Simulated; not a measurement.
# W2Cl8S2, a composed functional: a self-consistent calculation at fixed positions

Program: an electronic-structure code (development build), plane waves with its own PAW datasets. The cell is strained, with displaced atoms. It was generated, and needn't be a real material.

## Input

Lengths are in Å, energies in eV and positions fractional. Keys for the starting density, mixing and convergence are left out.

```yaml
crystal:
  lattice:
    - [8.257685, -0.000197, 0.00028]
    - [-2.201699, 5.664152, -0.000466]
    - [-1.705543, -0.14141, 6.690429]
  atoms:
    - { symbol: W, position: [0.785191, 0.138401, 0.246272] }
    - { symbol: W, position: [0.215227, 0.864417, 0.756055] }
    - { symbol: Cl, position: [0.531326, 0.083288, 0.26115] }
    - { symbol: Cl, position: [0.470153, 0.93005, 0.736294] }
    - { symbol: Cl, position: [0.080296, 0.115198, 0.347978] }
    - { symbol: Cl, position: [0.918994, 0.882343, 0.656223] }
    - { symbol: S, position: [0.706389, 0.306904, 0.966769] }
    - { symbol: S, position: [0.295031, 0.69336, 0.030199] }
    - { symbol: Cl, position: [0.718155, 0.449085, 0.450772] }
    - { symbol: Cl, position: [0.290378, 0.548218, 0.558334] }
    - { symbol: Cl, position: [0.89144, 0.748656, 0.156669] }
    - { symbol: Cl, position: [0.102015, 0.254119, 0.837985] }
kpoints:
  mp_grid: { grid: [3, 3, 3], shift: [0.5, 0.0, 0.0] }
magnetization:
  spin_polarized: false
scf:
  occupations: { method: fermi_dirac }
  lower_state_search: "off"
hamiltonian:
  pseudopotentials: { kind: paw }
  xc: { exchange: { rpbe: 0.13, rpw86: 0.87 }, correlation: pbesol }
basis:
  ecutwfc: 420
```

## Result

- Free energy: -31532.3361 eV per cell, -2627.6947 eV per atom (its zero depends on the PAW datasets)
- Energy extrapolated to zero smearing: -31532.2035 eV per cell
- Valence electrons: 96
- k-points at the start of the run: 14
- Spin: not polarised

Electrons near each atom are the smooth valence density's integral over a sphere (radii in Å: W 1.40, Cl 1.28, S 1.32). The spheres may overlap, only waves up to 11 Å⁻¹ are summed, and the values aren't ionic charges.

| Atom | Electrons |
|---|---|
| W 1 | 12.61 |
| W 2 | 12.62 |
| Cl 3 | 6.55 |
| Cl 4 | 6.53 |
| Cl 5 | 6.23 |
| Cl 6 | 6.23 |
| S 7 | 5.30 |
| S 8 | 5.32 |
| Cl 9 | 6.15 |
| Cl 10 | 6.14 |
| Cl 11 | 6.12 |
| Cl 12 | 6.12 |

Long-wave Fourier components of the smooth valence density, as its integral over the cell times exp(-iG·r), in electrons:

| h k l | d, Å | Re | Im |
|---|---|---|---|
| 1 0 0 | 7.475 | 8.31 | 0.36 |
| 0 0 1 | 6.691 | -1.96 | 0.61 |
| 1 0 -1 | 5.706 | -27.2 | -0.10 |
| 0 1 0 | 5.663 | 18.5 | -0.57 |
| 1 -1 0 | 5.571 | -14.7 | -0.29 |
| 1 -1 -1 | 4.655 | -13.5 | 0.00 |
| 1 0 1 | 4.483 | 24.8 | -0.02 |
| 0 1 -1 | 4.368 | 18.0 | 0.45 |
| 0 1 1 | 4.278 | -13.9 | 0.35 |
| 1 -1 1 | 3.985 | -1.61 | -0.06 |
| 1 1 0 | 3.894 | 18.2 | -0.01 |
| 2 -1 0 | 3.806 | 24.8 | 0.00 |
| 2 0 0 | 3.737 | -14.9 | 0.57 |
| 2 -1 -1 | 3.690 | 4.81 | 0.48 |

This state isn't known to be the ground state.
